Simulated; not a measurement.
# GdGe3, PBE: a self-consistent calculation at fixed positions

Program: an electronic-structure code (development build), plane waves with its own PAW datasets. The cell is a known structure type with other elements put in, then strained and with its atoms displaced. It was generated, and needn't be a real material.

## Input

Lengths are in Å, energies in eV and positions fractional. Keys for the starting density, mixing and convergence are left out.

```yaml
crystal:
  lattice:
    - [4.308655, -0.138703, 0.015498]
    - [-0.138703, 4.22164, -0.022821]
    - [0.015498, -0.022821, 4.216738]
  atoms:
    - { symbol: Gd, position: [0.999772, 0.016578, 0.000439] }
    - { symbol: Ge, position: [0.011875, 0.488752, 0.525365] }
    - { symbol: Ge, position: [0.493967, 0.998841, 0.534626] }
    - { symbol: Ge, position: [0.542651, 0.453398, 0.960218] }
kpoints:
  mp_grid: { grid: [4, 4, 4], shift: [0.0, 0.0, 0.0] }
magnetization:
  spin_polarized: false
scf:
  occupations: { method: fermi_dirac }
  lower_state_search: "off"
hamiltonian:
  pseudopotentials: { kind: paw }
  xc: pbe
basis:
  ecutwfc: 420
```

## Result

- Free energy: -22211.8966 eV per cell, -5552.9742 eV per atom (its zero depends on the PAW datasets)
- Energy extrapolated to zero smearing: -22211.5475 eV per cell
- Valence electrons: 60
- k-points at the start of the run: 36
- Spin: not polarised

Electrons near each atom are the smooth valence density's integral over a sphere (radii in Å: Gd 1.40, Ge 1.40). The spheres may overlap, only waves up to 11 Å⁻¹ are summed, and the values aren't ionic charges.

| Atom | Electrons |
|---|---|
| Gd 1 | 16.06 |
| Ge 2 | 12.91 |
| Ge 3 | 12.92 |
| Ge 4 | 13.00 |

Long-wave Fourier components of the smooth valence density, as its integral over the cell times exp(-iG·r), in electrons:

| h k l | d, Å | Re | Im |
|---|---|---|---|
| 1 0 0 | 4.302 | 2.48 | 1.76 |
| 0 0 1 | 4.216 | 2.08 | 7.00 |
| 0 1 0 | 4.215 | 2.46 | -5.40 |
| 1 -1 0 | 3.113 | -0.48 | -2.93 |
| 1 0 1 | 3.021 | 0.97 | 0.72 |
| 1 0 -1 | 3.001 | 1.81 | 6.43 |
| 0 1 -1 | 2.997 | 0.75 | -1.50 |
| 0 1 1 | 2.965 | 2.26 | -4.91 |
| 1 1 0 | 2.917 | 0.65 | -1.23 |
| 1 -1 1 | 2.520 | 33.8 | -5.91 |
| 1 -1 -1 | 2.490 | 31.5 | -3.05 |
| 1 1 -1 | 2.402 | 32.8 | 0.76 |
| 1 1 1 | 2.396 | 32.8 | -1.40 |
| 2 0 0 | 2.151 | 29.2 | -4.47 |

This state isn't known to be the ground state.
